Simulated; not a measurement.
# H8N4Cl2Zn, LDA: a self-consistent calculation at fixed positions

Program: an electronic-structure code (development build), plane waves with its own PAW datasets. The cell is a crystal's, with a point defect. It was generated, and needn't be a real material.

## Input

Lengths are in Å, energies in eV and positions fractional. Keys for the starting density, mixing and convergence are left out.

```yaml
crystal:
  lattice:
    - [4.321939, 3.773403, -0.068837]
    - [4.417247, -3.881589, 0.033428]
    - [1.090603, 0.038074, -3.929758]
  atoms:
    - { symbol: H, position: [0.306686, 0.989526, 0.485928] }
    - { symbol: "N", position: [0.009505, 0.661527, 0.557681] }
    - { symbol: H, position: [0.661641, 0.014012, 0.538906] }
    - { symbol: H, position: [0.985109, 0.334622, 0.463063] }
    - { symbol: Cl, position: [0.297431, 0.283763, 0.97706] }
    - { symbol: Cl, position: [0.712586, 0.697906, 0.021307] }
    - { symbol: "N", position: [0.237282, 0.862033, 0.644103] }
    - { symbol: H, position: [0.158554, 0.763791, 0.373263] }
    - { symbol: "N", position: [0.770432, 0.161853, 0.370009] }
    - { symbol: "N", position: [0.873991, 0.227973, 0.616988] }
    - { symbol: H, position: [0.380286, 0.717672, 0.67163] }
    - { symbol: H, position: [0.282448, 0.611909, 0.324028] }
    - { symbol: H, position: [0.608385, 0.249696, 0.318385] }
    - { symbol: H, position: [0.738841, 0.390387, 0.668047] }
    - { symbol: Zn, position: [0.008362, 0.997164, 0.977691] }
kpoints:
  mp_grid: { grid: [3, 3, 5], shift: [0.0, 0.0, 0.0] }
magnetization:
  spin_polarized: false
scf:
  occupations: { method: fermi_dirac }
  lower_state_search: "off"
hamiltonian:
  pseudopotentials: { kind: paw }
  xc: lda
basis:
  ecutwfc: 420
```

## Result

- Free energy: -6951.7913 eV per cell, -463.4528 eV per atom (its zero depends on the PAW datasets)
- Energy extrapolated to zero smearing: -6951.7885 eV per cell
- Valence electrons: 54
- k-points at the start of the run: 23
- Spin: not polarised

Electrons near each atom are the smooth valence density's integral over a sphere (radii in Å: H 0.66, N 1.02, Cl 1.28, Zn 1.40). The spheres may overlap, only waves up to 11 Å⁻¹ are summed, and the values aren't ionic charges.

| Atom | Electrons |
|---|---|
| H 1 | 1.06 |
| N 2 | 4.53 |
| H 3 | 0.74 |
| H 4 | 1.02 |
| Cl 5 | 6.18 |
| Cl 6 | 6.15 |
| N 7 | 5.22 |
| H 8 | 0.84 |
| N 9 | 5.41 |
| N 10 | 5.48 |
| H 11 | 0.79 |
| H 12 | 0.52 |
| H 13 | 0.89 |
| H 14 | 0.72 |
| Zn 15 | 11.72 |

Long-wave Fourier components of the smooth valence density, as its integral over the cell times exp(-iG·r), in electrons:

| h k l | d, Å | Re | Im |
|---|---|---|---|
| 0 1 0 | 5.749 | 10.9 | -0.95 |
| 1 0 0 | 5.574 | 15.1 | 1.61 |
| 1 1 0 | 4.204 | 11.4 | -0.35 |
| 0 0 1 | 3.924 | 3.48 | 5.05 |
| 1 -1 0 | 3.826 | 5.04 | -1.59 |
| 1 0 1 | 3.561 | 5.36 | 1.91 |
| 0 1 1 | 3.525 | 2.89 | 1.73 |
| 1 1 1 | 3.360 | 0.88 | 0.91 |
| 0 1 -1 | 3.017 | 6.71 | -1.13 |
| 1 0 -1 | 2.944 | -2.38 | -5.19 |
| 0 2 0 | 2.874 | -4.45 | -3.32 |
| 2 0 0 | 2.787 | -1.76 | 2.15 |
| 1 -1 1 | 2.776 | 23.9 | -1.24 |
| 1 -1 -1 | 2.704 | 18.9 | -0.32 |

This state isn't known to be the ground state.
